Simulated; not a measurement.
# Cl2Ce2N2, a composed functional: a self-consistent calculation at fixed positions

Program: an electronic-structure code (development build), plane waves with its own PAW datasets. The cell is a known structure type with other elements put in, at an estimated volume. It was generated, and needn't be a real material.

## Input

Lengths are in Å, energies in eV and positions fractional. Keys for the starting density, mixing and convergence are left out.

```yaml
crystal:
  lattice:
    - [4.061887, 0.0, 0.0]
    - [0.0, 4.061887, 0.0]
    - [0.0, 0.0, 6.812353]
  atoms:
    - { symbol: Cl, position: [0.25, 0.25, 0.6299] }
    - { symbol: Cl, position: [0.75, 0.75, 0.3701] }
    - { symbol: Ce, position: [0.25, 0.25, 0.17482], spin: 1.0 }
    - { symbol: Ce, position: [0.75, 0.75, 0.82518], spin: 1.0 }
    - { symbol: "N", position: [0.25, 0.75, 0.0] }
    - { symbol: "N", position: [0.75, 0.25, 0.0] }
kpoints:
  mp_grid: { grid: [3, 3, 2], shift: [0, 0, 0] }
magnetization:
  spin_polarized: true
scf:
  occupations: { method: fermi_dirac }
hamiltonian:
  pseudopotentials: { kind: paw }
  xc:
    exchange: pbe
    correlation: pbe
    exx: { coeff: 0.33, omega: 0.108 }
basis:
  ecutwfc: 420
```

## Result

The hybrid ran on the mesh above. Its free energy and density were then corrected to a 5×5×3 mesh, by adding the change that a PBE run showed between the two meshes.

- Free energy: -16099.2288 eV per cell, -2683.2048 eV per atom (its zero depends on the PAW datasets)
- Valence electrons: 48
- k-points at the start of the run: 6
- Spin: collinear, with every site's spin moment under 0.01 μB

Electrons near each atom are the smooth valence density's integral over a sphere (radii in Å: Cl 1.28, Ce 1.40, N 1.02). The spheres may overlap, only waves up to 11 Å⁻¹ are summed, and the values aren't ionic charges.

| Atom | Electrons |
|---|---|
| Cl 1 | 6.27 |
| Cl 2 | 6.27 |
| Ce 3 | 9.23 |
| Ce 4 | 9.23 |
| N 5 | 4.88 |
| N 6 | 4.88 |

Long-wave Fourier components of the smooth valence density, as its integral over the cell times exp(-iG·r), in electrons:

| h k l | d, Å | Re | Im |
|---|---|---|---|
| 0 0 1 | 6.812 | 9.92 | 0.00 |
| 0 1 1 | 3.489 | -3.66 | 0.00 |
| 0 1 -1 | 3.489 | 3.66 | 0.00 |
| 1 0 1 | 3.489 | -3.66 | 0.00 |
| 1 0 -1 | 3.489 | 3.66 | 0.00 |
| 0 0 2 | 3.406 | 1.14 | 0.00 |
| 1 1 0 | 2.872 | -7.99 | 0.00 |
| 1 -1 0 | 2.872 | 7.99 | 0.00 |
| 1 1 1 | 2.647 | 7.10 | 0.00 |
| 1 1 -1 | 2.647 | 7.10 | 0.00 |
| 1 -1 1 | 2.647 | -7.10 | 0.00 |
| 1 -1 -1 | 2.647 | -7.10 | 0.00 |
| 0 1 2 | 2.610 | -11.1 | 0.00 |
| 0 1 -2 | 2.610 | 11.1 | 0.00 |

This state isn't known to be the ground state. An open f shell has many self-consistent states, and a run often ends in a higher one.
